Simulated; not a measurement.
# NaBiK2Cl6, r2SCAN: a self-consistent calculation at fixed positions

Program: an electronic-structure code (development build), plane waves with its own PAW datasets. The cell is a known structure type with other elements put in, at an estimated volume, with no exact symmetry. It was generated, and needn't be a real material.

## Input

Lengths are in Å, energies in eV and positions fractional. Keys for the starting density, mixing and convergence are left out.

```yaml
crystal:
  lattice:
    - [0.00249812, 5.25521619, 5.31970404]
    - [5.31789709, -0.17445863, 5.49665977]
    - [5.21480753, 5.32908236, -0.07136806]
  atoms:
    - { symbol: Na, position: [0.98216, 0.019784, 0.014625] }
    - { symbol: Bi, position: [0.523369, 0.490427, 0.48911] }
    - { symbol: K, position: [0.248269, 0.239758, 0.253819] }
    - { symbol: K, position: [0.745274, 0.76967, 0.742389] }
    - { symbol: Cl, position: [0.746762, 0.23359, 0.273083] }
    - { symbol: Cl, position: [0.237903, 0.751155, 0.267184] }
    - { symbol: Cl, position: [0.254082, 0.736663, 0.771392] }
    - { symbol: Cl, position: [0.780388, 0.237935, 0.73325] }
    - { symbol: Cl, position: [0.244969, 0.250139, 0.743987] }
    - { symbol: Cl, position: [0.743459, 0.774571, 0.222789] }
kpoints:
  mp_grid: { grid: [3, 3, 3], shift: [0.5, 0.0, 0.0] }
magnetization:
  spin_polarized: false
scf:
  occupations: { method: fermi_dirac }
  lower_state_search: "off"
hamiltonian:
  pseudopotentials: { kind: paw }
  xc: r2scan
basis:
  ecutwfc: 500
```

## Result

- Free energy: -23503.0756 eV per cell, -2350.3076 eV per atom (its zero depends on the PAW datasets)
- Energy extrapolated to zero smearing: -23503.0756 eV per cell
- Valence electrons: 84
- k-points at the start of the run: 14
- Spin: not polarised

Electrons near each atom are the smooth valence density's integral over a sphere (radii in Å: Na 1.40, Bi 1.40, K 1.40, Cl 1.28). The spheres may overlap, only waves up to 11 Å⁻¹ are summed, and the values aren't ionic charges.

| Atom | Electrons |
|---|---|
| Na 1 | 8.39 |
| Bi 2 | 12.55 |
| K 3 | 7.76 |
| K 4 | 7.76 |
| Cl 5 | 6.29 |
| Cl 6 | 6.22 |
| Cl 7 | 6.21 |
| Cl 8 | 6.23 |
| Cl 9 | 6.21 |
| Cl 10 | 6.21 |

Long-wave Fourier components of the smooth valence density, as its integral over the cell times exp(-iG·r), in electrons:

| h k l | d, Å | Re | Im |
|---|---|---|---|
| 0 1 0 | 6.364 | -1.35 | -1.73 |
| 0 0 1 | 6.201 | -5.31 | -1.39 |
| 1 1 1 | 6.097 | -4.71 | -0.56 |
| 1 0 0 | 6.095 | -2.95 | 2.45 |
| 1 1 0 | 5.439 | 16.9 | 0.29 |
| 1 0 1 | 5.375 | 16.6 | -0.55 |
| 0 1 1 | 5.264 | 16.4 | 1.25 |
| 0 1 -1 | 3.913 | 19.5 | 2.75 |
| 1 2 1 | 3.819 | 19.1 | -1.76 |
| 1 -1 0 | 3.795 | 19.0 | 3.12 |
| 1 0 -1 | 3.747 | 18.8 | -1.59 |
| 2 1 1 | 3.739 | 19.2 | -1.88 |
| 1 1 2 | 3.727 | 19.2 | 2.70 |
| 1 2 0 | 3.332 | -5.02 | -0.47 |

This state isn't known to be the ground state.
